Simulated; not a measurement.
# Cr2O2S4Nd2, PBE: a self-consistent calculation at fixed positions

Program: an electronic-structure code (development build), plane waves with its own PAW datasets. The cell matches entry 1530999 of the Crystallography Open Database, at 1.018 times its volume per atom.

## Input

Lengths are in Å, energies in eV and positions fractional. Keys for the starting density, mixing and convergence are left out.

```yaml
crystal:
  lattice:
    - [0.0, 0.0, 3.69165]
    - [0.027702, -7.936494, 0.0]
    - [5.748714, 0.0, 1.845825]
  atoms:
    - { symbol: Cr, position: [0.5, 0.5, 0.0] }
    - { symbol: Cr, position: [0.0, 0.0, 0.0] }
    - { symbol: O, position: [0.834, 0.939, 0.332] }
    - { symbol: O, position: [0.166, 0.061, 0.668] }
    - { symbol: S, position: [0.5444, 0.8014, 0.9112] }
    - { symbol: S, position: [0.4556, 0.1986, 0.0888] }
    - { symbol: Nd, position: [0.26579, 0.79306, 0.46842] }
    - { symbol: Nd, position: [0.73421, 0.20694, 0.53158] }
    - { symbol: S, position: [0.8634, 0.5303, 0.2732] }
    - { symbol: S, position: [0.1366, 0.4697, 0.7268] }
kpoints:
  mp_grid: { grid: [5, 3, 3], shift: [0.5, 0.0, 0.5] }
magnetization:
  spin_polarized: false
scf:
  occupations: { method: methfessel_paxton, width: 0.0892 }
  lower_state_search: "off"
hamiltonian:
  pseudopotentials: { kind: paw }
  xc: pbe
basis:
  ecutwfc: 420
```

## Result

- Free energy: -26168.2345 eV per cell, -2616.8234 eV per atom (its zero depends on the PAW datasets)
- Energy extrapolated to zero smearing: -26168.2318 eV per cell
- Valence electrons: 92
- k-points at the start of the run: 23
- Spin: not polarised

Electrons near each atom are the smooth valence density's integral over a sphere (radii in Å: Cr 1.40, O 0.95, S 1.32, Nd 1.40). The spheres may overlap, only waves up to 11 Å⁻¹ are summed, and the values aren't ionic charges.

| Atom | Electrons |
|---|---|
| Cr 1 | 13.37 |
| Cr 2 | 13.59 |
| O 3 | 5.69 |
| O 4 | 5.69 |
| S 5 | 5.37 |
| S 6 | 5.37 |
| Nd 7 | 11.53 |
| Nd 8 | 11.53 |
| S 9 | 5.36 |
| S 10 | 5.36 |

Long-wave Fourier components of the smooth valence density, as its integral over the cell times exp(-iG·r), in electrons:

| h k l | d, Å | Re | Im |
|---|---|---|---|
| 0 1 0 | 7.936 | 10.1 | 0.00 |
| 0 0 1 | 5.749 | 4.41 | 0.00 |
| 0 1 1 | 4.663 | -1.99 | 0.00 |
| 0 1 -1 | 4.648 | -11.0 | 0.00 |
| 0 2 0 | 3.968 | 15.2 | 0.00 |
| 1 0 0 | 3.515 | 1.37 | 0.00 |
| 1 0 1 | 3.515 | 1.37 | 0.00 |
| 0 2 1 | 3.271 | 26.5 | 0.00 |
| 0 2 -1 | 3.260 | 20.5 | 0.00 |
| 1 1 1 | 3.215 | 9.69 | 0.00 |
| 1 -1 0 | 3.215 | 9.69 | 0.00 |
| 1 1 0 | 3.213 | 26.0 | 0.00 |
| 1 -1 1 | 3.213 | 26.0 | 0.00 |
| 0 0 2 | 2.874 | 22.6 | 0.00 |

This state isn't known to be the ground state.
